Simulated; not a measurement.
# GaTa4Se8, a composed functional: a self-consistent calculation at fixed positions

Program: an electronic-structure code (development build), plane waves with its own PAW datasets. The cell is strained, with displaced atoms. It was generated, and needn't be a real material.

## Input

Lengths are in Å, energies in eV and positions fractional. Keys for the starting density, mixing and convergence are left out.

```yaml
crystal:
  lattice:
    - [0.031204, 4.960323, 5.191989]
    - [5.255432, -0.014569, 5.237762]
    - [5.175228, 4.925892, 0.065634]
  atoms:
    - { symbol: Ga, position: [0.997507, 0.979974, 0.010622] }
    - { symbol: Ta, position: [0.607699, 0.604399, 0.599314] }
    - { symbol: Ta, position: [0.213236, 0.592677, 0.589968] }
    - { symbol: Ta, position: [0.607556, 0.599244, 0.184535] }
    - { symbol: Ta, position: [0.627327, 0.175461, 0.591018] }
    - { symbol: Se, position: [0.353928, 0.351988, 0.377528] }
    - { symbol: Se, position: [0.893078, 0.376909, 0.371888] }
    - { symbol: Se, position: [0.368498, 0.367706, 0.909366] }
    - { symbol: Se, position: [0.385109, 0.914585, 0.3352] }
    - { symbol: Se, position: [0.874605, 0.859443, 0.860117] }
    - { symbol: Se, position: [0.406363, 0.869337, 0.868639] }
    - { symbol: Se, position: [0.839872, 0.859762, 0.434181] }
    - { symbol: Se, position: [0.88048, 0.387096, 0.86969] }
kpoints:
  mp_grid: { grid: [3, 3, 3], shift: [0.5, 0.0, 0.5] }
magnetization:
  spin_polarized: false
scf:
  occupations: { method: cold, width: 0.0632 }
  lower_state_search: "off"
hamiltonian:
  pseudopotentials: { kind: paw }
  xc: { exchange: r2scan, correlation: pbesol }
basis:
  ecutwfc: 500
```

## Result

- Free energy: -87504.6480 eV per cell, -6731.1268 eV per atom (its zero depends on the PAW datasets)
- Energy extrapolated to zero smearing: -87504.6465 eV per cell
- Valence electrons: 193
- k-points at the start of the run: 14
- Spin: not polarised

Electrons near each atom are the smooth valence density's integral over a sphere (radii in Å: Ga 1.40, Ta 1.40, Se 1.40). The spheres may overlap, only waves up to 11 Å⁻¹ are summed, and the values aren't ionic charges.

| Atom | Electrons |
|---|---|
| Ga 1 | 12.15 |
| Ta 2 | 11.45 |
| Ta 3 | 11.35 |
| Ta 4 | 11.43 |
| Ta 5 | 11.41 |
| Se 6 | 15.38 |
| Se 7 | 15.57 |
| Se 8 | 15.36 |
| Se 9 | 15.33 |
| Se 10 | 15.33 |
| Se 11 | 15.30 |
| Se 12 | 15.39 |
| Se 13 | 15.25 |

Long-wave Fourier components of the smooth valence density, as its integral over the cell times exp(-iG·r), in electrons:

| h k l | d, Å | Re | Im |
|---|---|---|---|
| 0 1 0 | 5.949 | -8.91 | 8.94 |
| 1 1 1 | 5.926 | -8.67 | -7.78 |
| 1 0 0 | 5.883 | -11.8 | 12.3 |
| 0 0 1 | 5.829 | -10.7 | 8.39 |
| 0 1 1 | 5.199 | 9.18 | 2.02 |
| 1 1 0 | 5.181 | 2.57 | 0.69 |
| 1 0 1 | 4.950 | 8.23 | -0.61 |
| 1 2 1 | 3.710 | 13.6 | -3.41 |
| 1 0 -1 | 3.631 | 14.9 | -8.86 |
| 1 -1 0 | 3.603 | 12.7 | 2.90 |
| 2 1 1 | 3.587 | 14.1 | -1.44 |
| 0 1 -1 | 3.572 | 14.8 | 1.51 |
| 1 1 2 | 3.568 | 14.1 | 3.42 |
| 0 2 1 | 3.145 | 11.2 | 10.6 |

This state isn't known to be the ground state.
